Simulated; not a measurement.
# H4PtZr2, PBE: a self-consistent calculation at fixed positions

Program: an electronic-structure code (development build), plane waves with its own PAW datasets. The cell is a known structure type with other elements put in, then strained and with its atoms displaced. It was generated, and needn't be a real material.

## Input

Lengths are in Å, energies in eV and positions fractional. Keys for the starting density, mixing and convergence are left out.

```yaml
crystal:
  lattice:
    - [-2.517964, 2.552877, 3.295211]
    - [2.509488, -2.505869, 3.252211]
    - [2.509595, 2.4975, -3.25878]
  atoms:
    - { symbol: H, position: [0.258604, 0.220151, 0.453077] }
    - { symbol: H, position: [0.212025, 0.780846, 0.018743] }
    - { symbol: H, position: [0.780816, 0.793061, 0.55683] }
    - { symbol: H, position: [0.783067, 0.230239, 0.997413] }
    - { symbol: Pt, position: [0.004513, 0.967161, 0.983035] }
    - { symbol: Zr, position: [0.733554, 0.25568, 0.463104] }
    - { symbol: Zr, position: [0.262235, 0.760722, 0.524618] }
kpoints:
  mp_grid: { grid: [5, 5, 5], shift: [0.0, 0.0, 0.0] }
magnetization:
  spin_polarized: false
scf:
  occupations: { method: fermi_dirac }
  lower_state_search: "off"
hamiltonian:
  pseudopotentials: { kind: paw }
  xc: pbe
basis:
  ecutwfc: 420
```

## Result

- Free energy: -20954.4716 eV per cell, -2993.4959 eV per atom (its zero depends on the PAW datasets)
- Energy extrapolated to zero smearing: -20954.4191 eV per cell
- Valence electrons: 46
- k-points at the start of the run: 63
- Spin: not polarised

Electrons near each atom are the smooth valence density's integral over a sphere (radii in Å: H 0.66, Pt 1.40, Zr 1.40). The spheres may overlap, only waves up to 11 Å⁻¹ are summed, and the values aren't ionic charges.

| Atom | Electrons |
|---|---|
| H 1 | 0.70 |
| H 2 | 0.91 |
| H 3 | 0.79 |
| H 4 | 0.68 |
| Pt 5 | 17.81 |
| Zr 6 | 9.96 |
| Zr 7 | 9.95 |

Long-wave Fourier components of the smooth valence density, as its integral over the cell times exp(-iG·r), in electrons:

| h k l | d, Å | Re | Im |
|---|---|---|---|
| 1 0 0 | 4.027 | 12.4 | -0.39 |
| 1 0 -1 | 3.988 | 12.4 | -1.76 |
| 0 1 0 | 3.978 | 13.9 | 2.72 |
| 0 1 -1 | 3.971 | 16.3 | 1.09 |
| 1 -1 0 | 3.566 | -1.74 | -4.10 |
| 0 0 1 | 3.554 | -1.23 | 0.78 |
| 1 1 -1 | 3.273 | 1.44 | 1.69 |
| 1 -1 1 | 2.525 | 15.9 | -0.09 |
| 1 -1 -1 | 2.510 | 15.8 | -2.87 |
| 2 0 -1 | 2.426 | 17.2 | -1.85 |
| 1 1 0 | 2.418 | 17.0 | 1.32 |
| 1 1 -2 | 2.398 | 16.7 | -1.07 |
| 0 2 -1 | 2.397 | 16.5 | 1.30 |
| 2 -1 0 | 2.144 | 7.33 | -1.83 |

This state isn't known to be the ground state.
